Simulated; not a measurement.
# Ca2Zn2Sn2Ho2Bi2, PBE: a self-consistent calculation at fixed positions

Program: an electronic-structure code (development build), plane waves with its own PAW datasets. The cell is a stack of two films. It was generated, and needn't be a real material.

## Input

Lengths are in Å, energies in eV and positions fractional. Keys for the starting density, mixing and convergence are left out.

```yaml
crystal:
  lattice:
    - [4.682141, -0.009561, 0.001032]
    - [-2.34935, 4.042133, 0.002013]
    - [0.003553, 0.010051, 16.048872]
  atoms:
    - { symbol: Ca, position: [0.766408, 0.076565, 0.058253] }
    - { symbol: Ca, position: [0.782066, 0.101161, 0.313829] }
    - { symbol: Zn, position: [0.463572, 0.463153, 0.159403] }
    - { symbol: Zn, position: [0.122125, 0.771736, 0.417892] }
    - { symbol: Sn, position: [0.443398, 0.441799, 0.458128] }
    - { symbol: Sn, position: [0.101574, 0.75931, 0.204372] }
    - { symbol: Ho, position: [0.498404, 0.357417, 0.709455] }
    - { symbol: Ho, position: [0.179377, 0.730292, 0.930411] }
    - { symbol: Bi, position: [0.167247, 0.719505, 0.60053] }
    - { symbol: Bi, position: [0.852415, 0.066054, 0.816376] }
kpoints:
  mp_grid: { grid: [5, 5, 2], shift: [0.5, 0.5, 0.5] }
magnetization:
  spin_polarized: false
scf:
  occupations: { method: fermi_dirac }
  lower_state_search: "off"
hamiltonian:
  pseudopotentials: { kind: paw }
  xc: pbe
basis:
  ecutwfc: 420
```

## Result

- Free energy: -69750.5466 eV per cell, -6975.0547 eV per atom (its zero depends on the PAW datasets)
- Energy extrapolated to zero smearing: -69749.7953 eV per cell
- Valence electrons: 144
- k-points at the start of the run: 25
- Spin: not polarised

Electrons near each atom are the smooth valence density's integral over a sphere (radii in Å: Ca 1.40, Zn 1.40, Sn 1.40, Ho 1.40, Bi 1.40). The spheres may overlap, only waves up to 11 Å⁻¹ are summed, and the values aren't ionic charges.

| Atom | Electrons |
|---|---|
| Ca 1 | 8.43 |
| Ca 2 | 8.43 |
| Zn 3 | 11.18 |
| Zn 4 | 11.24 |
| Sn 5 | 12.18 |
| Sn 6 | 12.29 |
| Ho 7 | 18.92 |
| Ho 8 | 18.90 |
| Bi 9 | 12.88 |
| Bi 10 | 13.01 |

Long-wave Fourier components of the smooth valence density, as its integral over the cell times exp(-iG·r), in electrons:

| h k l | d, Å | Re | Im |
|---|---|---|---|
| 0 0 1 | 16.049 | -0.40 | 5.75 |
| 0 0 2 | 8.024 | -7.76 | 1.90 |
| 0 0 3 | 5.350 | -7.39 | -4.90 |
| 1 -1 0 | 4.058 | -9.36 | -14.5 |
| 1 0 0 | 4.043 | 0.44 | -20.2 |
| 0 1 0 | 4.037 | -9.80 | 15.9 |
| 0 0 4 | 4.012 | -5.23 | 33.2 |
| 1 -1 -1 | 3.934 | -12.5 | 12.5 |
| 1 -1 1 | 3.934 | -6.78 | 13.7 |
| 1 0 1 | 3.922 | 9.45 | 1.12 |
| 1 0 -1 | 3.920 | 8.07 | 13.5 |
| 0 1 1 | 3.917 | 22.2 | 2.01 |
| 0 1 -1 | 3.914 | 2.40 | 4.19 |
| 1 -1 -2 | 3.621 | -5.86 | 14.7 |

This state isn't known to be the ground state.
